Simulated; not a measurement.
# S2CrCu, r2SCAN50: a self-consistent calculation at fixed positions

Program: an electronic-structure code (development build), plane waves with its own PAW datasets. The cell matches entry 1537383 of the Crystallography Open Database, at 0.997 times its volume per atom.

## Input

Lengths are in Å, energies in eV and positions fractional. Keys for the starting density, mixing and convergence are left out.

```yaml
crystal:
  lattice:
    - [1.74421, 3.02106, 0.0]
    - [-1.74421, 3.02106, 0.0]
    - [-1.74421, 1.007017, 6.283552]
  atoms:
    - { symbol: S, position: [0.26, 0.48, 0.78] }
    - { symbol: Cr, position: [0.86, 0.28, 0.58] }
    - { symbol: S, position: [0.13, 0.74, 0.39] }
    - { symbol: Cu, position: [0.0, 0.0, 0.0] }
kpoints:
  mp_grid: { grid: [4, 4, 2], shift: [0, 0, 0] }
magnetization:
  spin_polarized: false
scf:
  occupations: { method: fermi_dirac }
hamiltonian:
  pseudopotentials: { kind: paw }
  xc: r2scan50
basis:
  ecutwfc: 500
```

## Result

The hybrid ran on the mesh above. Its free energy and density were then corrected to a 6×6×3 mesh, by adding the change that an r2SCAN run showed between the two meshes.

- Free energy: -11816.2990 eV per cell, -2954.0748 eV per atom (its zero depends on the PAW datasets)
- Valence electrons: 45
- k-points at the start of the run: 14
- Spin: not polarised

Electrons near each atom are the smooth valence density's integral over a sphere (radii in Å: S 1.32, Cr 1.40, Cu 1.40). The spheres may overlap, only waves up to 11 Å⁻¹ are summed, and the values aren't ionic charges.

| Atom | Electrons |
|---|---|
| S 1 | 5.67 |
| Cr 2 | 13.70 |
| S 3 | 5.56 |
| Cu 4 | 18.46 |

Long-wave Fourier components of the smooth valence density, as its integral over the cell times exp(-iG·r), in electrons:

| h k l | d, Å | Re | Im |
|---|---|---|---|
| 0 0 1 | 6.284 | 3.87 | 7.69 |
| 0 0 2 | 3.142 | 18.0 | -4.25 |
| 1 0 0 | 2.983 | 22.2 | 2.67 |
| 1 1 0 | 2.983 | 22.2 | -2.67 |
| 0 1 1 | 2.983 | 22.2 | 2.74 |
| 0 1 0 | 2.877 | 10.2 | -6.88 |
| 1 0 -1 | 2.877 | 10.1 | -6.85 |
| 1 1 1 | 2.877 | 10.1 | 6.85 |
| 1 0 1 | 2.543 | 5.81 | -3.24 |
| 1 1 -1 | 2.543 | 5.81 | 3.24 |
| 0 1 2 | 2.543 | 5.84 | -3.30 |
| 0 1 -1 | 2.357 | 9.23 | 7.52 |
| 1 1 2 | 2.357 | 9.28 | -7.54 |
| 1 0 -2 | 2.357 | 9.28 | 7.54 |

This state isn't known to be the ground state.
